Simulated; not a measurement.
# Ca4Ga4Pt4, LDA: a self-consistent calculation at fixed positions

Program: an electronic-structure code (development build), plane waves with its own PAW datasets. The cell is disordered. It was generated, and needn't be a real material.

## Input

Lengths are in Å, energies in eV and positions fractional. Keys for the starting density, mixing and convergence are left out.

```yaml
crystal:
  lattice:
    - [6.881209, 0.460573, -0.121428]
    - [1.07177, 6.934621, -1.463489]
    - [-0.326131, 0.604311, 5.421084]
  atoms:
    - { symbol: Ca, position: [0.963272, 0.353516, 0.258135] }
    - { symbol: Ca, position: [0.237372, 0.328561, 0.780997] }
    - { symbol: Ca, position: [0.641944, 0.038304, 0.370652] }
    - { symbol: Ca, position: [0.330824, 0.617205, 0.23642] }
    - { symbol: Ga, position: [0.808398, 0.175378, 0.824572] }
    - { symbol: Ga, position: [0.59545, 0.933775, 0.853313] }
    - { symbol: Ga, position: [0.939982, 0.801609, 0.074783] }
    - { symbol: Ga, position: [0.332559, 0.737293, 0.751103] }
    - { symbol: Pt, position: [0.264823, 0.014586, 0.10012] }
    - { symbol: Pt, position: [0.977464, 0.682993, 0.612702] }
    - { symbol: Pt, position: [0.085683, 0.005344, 0.521009] }
    - { symbol: Pt, position: [0.646428, 0.484789, 0.609922] }
kpoints:
  mp_grid: { grid: [3, 3, 4], shift: [0.0, 0.0, 0.5] }
magnetization:
  spin_polarized: false
scf:
  occupations: { method: fermi_dirac }
  lower_state_search: "off"
hamiltonian:
  pseudopotentials: { kind: paw }
  xc: lda
basis:
  ecutwfc: 420
```

## Result

- Free energy: -70903.4361 eV per cell, -5908.6197 eV per atom (its zero depends on the PAW datasets)
- Energy extrapolated to zero smearing: -70903.3328 eV per cell
- Valence electrons: 164
- k-points at the start of the run: 18
- Spin: not polarised

Electrons near each atom are the smooth valence density's integral over a sphere (radii in Å: Ca 1.40, Ga 1.40, Pt 1.40). The spheres may overlap, only waves up to 11 Å⁻¹ are summed, and the values aren't ionic charges.

| Atom | Electrons |
|---|---|
| Ca 1 | 8.59 |
| Ca 2 | 8.52 |
| Ca 3 | 8.54 |
| Ca 4 | 8.54 |
| Ga 5 | 12.11 |
| Ga 6 | 12.17 |
| Ga 7 | 12.01 |
| Ga 8 | 12.27 |
| Pt 9 | 17.00 |
| Pt 10 | 16.98 |
| Pt 11 | 17.03 |
| Pt 12 | 16.87 |

Long-wave Fourier components of the smooth valence density, as the integral over the cell of the density times exp(-iG·r), in electrons:

| h k l | d, Å | Re | Im |
|---|---|---|---|
| 0 1 0 | 6.967 | 21.6 | 17.9 |
| 1 0 0 | 6.725 | 17.7 | -4.72 |
| 1 1 0 | 5.449 | 15.8 | -6.24 |
| 0 0 1 | 5.428 | -7.80 | 24.4 |
| 0 1 -1 | 4.486 | 23.5 | 7.12 |
| 1 -1 0 | 4.396 | -5.94 | -11.6 |
| 1 0 -1 | 4.327 | 2.61 | -1.38 |
| 1 0 1 | 4.128 | -20.5 | -15.2 |
| 0 1 1 | 4.103 | 12.8 | -8.88 |
| 1 1 -1 | 4.079 | -11.8 | -4.07 |
| 1 1 1 | 3.649 | -17.8 | 10.0 |
| 0 2 0 | 3.483 | 12.7 | -4.32 |
| 1 -1 1 | 3.461 | -13.7 | 10.4 |
| 1 2 0 | 3.401 | -24.5 | -1.56 |

This state isn't known to be the ground state.
